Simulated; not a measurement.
# PtK2Br6, a composed functional: a self-consistent calculation at fixed positions

Program: an electronic-structure code (development build), plane waves with its own PAW datasets. The cell is strained, with displaced atoms. It was generated, and needn't be a real material.

## Input

Lengths are in Å, energies in eV and positions fractional. Keys for the starting density, mixing and convergence are left out.

```yaml
crystal:
  lattice:
    - [0.007919, 5.05356, 5.062266]
    - [5.043052, 0.008881, 5.061304]
    - [5.049011, 5.058557, 0.002922]
  atoms:
    - { symbol: Pt, position: [0.010854, 0.996833, 0.002285] }
    - { symbol: K, position: [0.219927, 0.262093, 0.270656] }
    - { symbol: K, position: [0.783335, 0.742588, 0.751699] }
    - { symbol: Br, position: [0.735661, 0.277612, 0.21137] }
    - { symbol: Br, position: [0.227766, 0.73369, 0.216329] }
    - { symbol: Br, position: [0.272825, 0.749209, 0.778235] }
    - { symbol: Br, position: [0.73015, 0.25754, 0.829477] }
    - { symbol: Br, position: [0.243466, 0.207524, 0.757661] }
    - { symbol: Br, position: [0.746659, 0.778137, 0.224115] }
kpoints:
  mp_grid: { grid: [3, 3, 3], shift: [0.0, 0.5, 0.5] }
magnetization:
  spin_polarized: false
scf:
  occupations: { method: gaussian, width: 0.046 }
  lower_state_search: "off"
hamiltonian:
  pseudopotentials: { kind: paw }
  xc: { exchange: { rpw86: 0.48, b88: 0.52 }, correlation: lda }
basis:
  ecutwfc: 420
```

## Result

- Free energy: -32890.1606 eV per cell, -3654.4623 eV per atom (its zero depends on the PAW datasets)
- Energy extrapolated to zero smearing: -32890.1606 eV per cell
- Valence electrons: 78
- k-points at the start of the run: 14
- Spin: not polarised

Electrons near each atom are the smooth valence density's integral over a sphere (radii in Å: Pt 1.40, K 1.40, Br 1.40). The spheres may overlap, only waves up to 11 Å⁻¹ are summed, and the values aren't ionic charges.

| Atom | Electrons |
|---|---|
| Pt 1 | 17.61 |
| K 2 | 7.82 |
| K 3 | 7.81 |
| Br 4 | 6.17 |
| Br 5 | 6.46 |
| Br 6 | 6.22 |
| Br 7 | 6.31 |
| Br 8 | 6.35 |
| Br 9 | 6.18 |

Long-wave Fourier components of the smooth valence density, as its integral over the cell times exp(-iG·r), in electrons:

| h k l | d, Å | Re | Im |
|---|---|---|---|
| 1 1 1 | 5.840 | 22.9 | -0.76 |
| 0 0 1 | 5.836 | 21.9 | -0.60 |
| 1 0 0 | 5.828 | 17.2 | -0.95 |
| 0 1 0 | 5.827 | 15.1 | 0.48 |
| 1 1 0 | 5.060 | 11.2 | -0.64 |
| 1 0 1 | 5.052 | 11.1 | 0.96 |
| 0 1 1 | 5.042 | 10.2 | 1.75 |
| 2 1 1 | 3.576 | 16.0 | -5.79 |
| 0 1 -1 | 3.574 | 16.5 | -0.91 |
| 1 1 2 | 3.574 | 18.9 | -0.47 |
| 1 2 1 | 3.572 | 15.9 | -1.57 |
| 1 0 -1 | 3.571 | 15.2 | 2.56 |
| 1 -1 0 | 3.564 | 15.6 | -2.39 |
| 2 2 1 | 3.052 | 15.3 | -1.74 |

This state isn't known to be the ground state.
